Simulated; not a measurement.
# Sb4As2Se4, PBE: a self-consistent calculation at fixed positions

Program: an electronic-structure code (development build), plane waves with its own PAW datasets. The cell is a known structure type with other elements put in, at an estimated volume. It was generated, and needn't be a real material.

## Input

Lengths are in Å, energies in eV and positions fractional. Keys for the starting density, mixing and convergence are left out.

```yaml
crystal:
  lattice:
    - [0.0, 4.097113, 0.0]
    - [5.562511, -2.048556, 0.0]
    - [-0.048805, 2.048556, -11.690732]
  atoms:
    - { symbol: Sb, position: [0.9548, 0.7341, 0.8245] }
    - { symbol: Sb, position: [0.0452, 0.2659, 0.1755] }
    - { symbol: Sb, position: [0.8119, 0.2259, 0.6021] }
    - { symbol: Sb, position: [0.1881, 0.7741, 0.3979] }
    - { symbol: As, position: [0.3942, 0.7728, 0.9844] }
    - { symbol: As, position: [0.6058, 0.2272, 0.0156] }
    - { symbol: Se, position: [0.2114, 0.1852, 0.7624] }
    - { symbol: Se, position: [0.7886, 0.8148, 0.2376] }
    - { symbol: Se, position: [0.5937, 0.779, 0.5916] }
    - { symbol: Se, position: [0.4063, 0.221, 0.4084] }
kpoints:
  mp_grid: { grid: [5, 3, 2], shift: [0.5, 0.0, 0.5] }
magnetization:
  spin_polarized: false
scf:
  occupations: { method: fermi_dirac, width: 0.0731 }
  lower_state_search: "off"
hamiltonian:
  pseudopotentials: { kind: paw }
  xc: pbe
basis:
  ecutwfc: 420
```

## Result

- Free energy: -57527.7951 eV per cell, -5752.7795 eV per atom (its zero depends on the PAW datasets)
- Energy extrapolated to zero smearing: -57527.7934 eV per cell
- Valence electrons: 154
- k-points at the start of the run: 15
- Spin: not polarised

Electrons near each atom are the smooth valence density's integral over a sphere (radii in Å: Sb 1.40, As 1.40, Se 1.40). The spheres may overlap, only waves up to 11 Å⁻¹ are summed, and the values aren't ionic charges.

| Atom | Electrons |
|---|---|
| Sb 1 | 12.98 |
| Sb 2 | 12.98 |
| Sb 3 | 12.98 |
| Sb 4 | 12.98 |
| As 5 | 13.88 |
| As 6 | 13.88 |
| Se 7 | 15.00 |
| Se 8 | 15.00 |
| Se 9 | 15.03 |
| Se 10 | 15.03 |

Long-wave Fourier components of the smooth valence density, as its integral over the cell times exp(-iG·r), in electrons:

| h k l | d, Å | Re | Im |
|---|---|---|---|
| 0 0 1 | 11.691 | -4.75 | 0.00 |
| 0 0 2 | 5.845 | 1.66 | 0.00 |
| 0 1 0 | 5.562 | 21.2 | 0.00 |
| 0 1 -1 | 5.031 | -4.45 | 0.00 |
| 0 1 1 | 5.015 | -2.96 | 0.00 |
| 0 1 -2 | 4.038 | 13.1 | 0.00 |
| 0 1 2 | 4.021 | -18.1 | 0.00 |
| 0 0 3 | 3.897 | 6.65 | 0.00 |
| 1 -1 1 | 3.795 | -4.69 | 0.00 |
| 1 0 0 | 3.795 | -4.69 | 0.00 |
| 1 0 1 | 3.793 | 3.59 | 0.00 |
| 1 -1 0 | 3.793 | 3.60 | 0.00 |
| 1 -1 2 | 3.450 | 1.03 | 0.00 |
| 1 0 -1 | 3.450 | 1.03 | 0.00 |

This state isn't known to be the ground state.
